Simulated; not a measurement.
# Pt4Sb4, a composed functional: a self-consistent calculation at fixed positions

Program: an electronic-structure code (development build), plane waves with its own PAW datasets. The cell is a crystal's, with a point defect. It was generated, and needn't be a real material.

## Input

Lengths are in Å, energies in eV and positions fractional. Keys for the starting density, mixing and convergence are left out.

```yaml
crystal:
  lattice:
    - [2.09646, 3.608832, -5.510556]
    - [-2.063406, 3.607058, 0.011314]
    - [2.065776, 3.625737, 5.510026]
  atoms:
    - { symbol: Pt, position: [0.020624, 0.999787, 0.995329] }
    - { symbol: Sb, position: [0.519738, 0.994167, 0.511341] }
    - { symbol: Pt, position: [0.255713, 0.982475, 0.753632] }
    - { symbol: Pt, position: [0.756975, 0.003914, 0.260544] }
    - { symbol: Sb, position: [0.042675, 0.344331, 0.281576] }
    - { symbol: Sb, position: [0.534376, 0.325126, 0.791411] }
    - { symbol: Pt, position: [0.442542, 0.66835, 0.186111] }
    - { symbol: Sb, position: [0.949223, 0.708672, 0.692859] }
kpoints:
  mp_grid: { grid: [3, 5, 3], shift: [0.0, 0.0, 0.5] }
magnetization:
  spin_polarized: false
scf:
  occupations: { method: fermi_dirac, width: 0.0503 }
  lower_state_search: "off"
hamiltonian:
  pseudopotentials: { kind: paw }
  xc: { exchange: r2scan, correlation: pbe }
basis:
  ecutwfc: 500
```

## Result

- Free energy: -76133.9199 eV per cell, -9516.7400 eV per atom (its zero depends on the PAW datasets)
- Energy extrapolated to zero smearing: -76133.9004 eV per cell
- Valence electrons: 132
- k-points at the start of the run: 23
- Spin: not polarised

Electrons near each atom are the smooth valence density's integral over a sphere (radii in Å: Pt 1.40, Sb 1.40). The spheres may overlap, only waves up to 11 Å⁻¹ are summed, and the values aren't ionic charges.

| Atom | Electrons |
|---|---|
| Pt 1 | 17.16 |
| Sb 2 | 13.38 |
| Pt 3 | 17.23 |
| Pt 4 | 17.12 |
| Sb 5 | 13.10 |
| Sb 6 | 13.21 |
| Pt 7 | 17.02 |
| Sb 8 | 13.27 |

Long-wave Fourier components of the smooth valence density, as its integral over the cell times exp(-iG·r), in electrons:

| h k l | d, Å | Re | Im |
|---|---|---|---|
| 1 0 0 | 6.040 | 0.26 | -2.67 |
| 0 0 1 | 6.021 | 4.77 | -1.38 |
| 1 0 -1 | 5.510 | -3.94 | -6.24 |
| 0 1 1 | 3.895 | 0.13 | 5.56 |
| 1 1 0 | 3.881 | 7.48 | 0.90 |
| 1 1 1 | 3.612 | 27.1 | -7.08 |
| 1 0 1 | 3.603 | 23.3 | -6.38 |
| 0 1 0 | 3.587 | 28.6 | 4.81 |
| 2 0 -1 | 3.277 | 2.65 | 0.00 |
| 1 0 -2 | 3.268 | 4.64 | -2.11 |
| 0 1 2 | 3.025 | 30.9 | 2.72 |
| 2 0 0 | 3.020 | 28.4 | 1.11 |
| 2 1 0 | 3.017 | -34.8 | -3.95 |
| 1 -1 -1 | 3.015 | -35.3 | -2.07 |

This state isn't known to be the ground state.
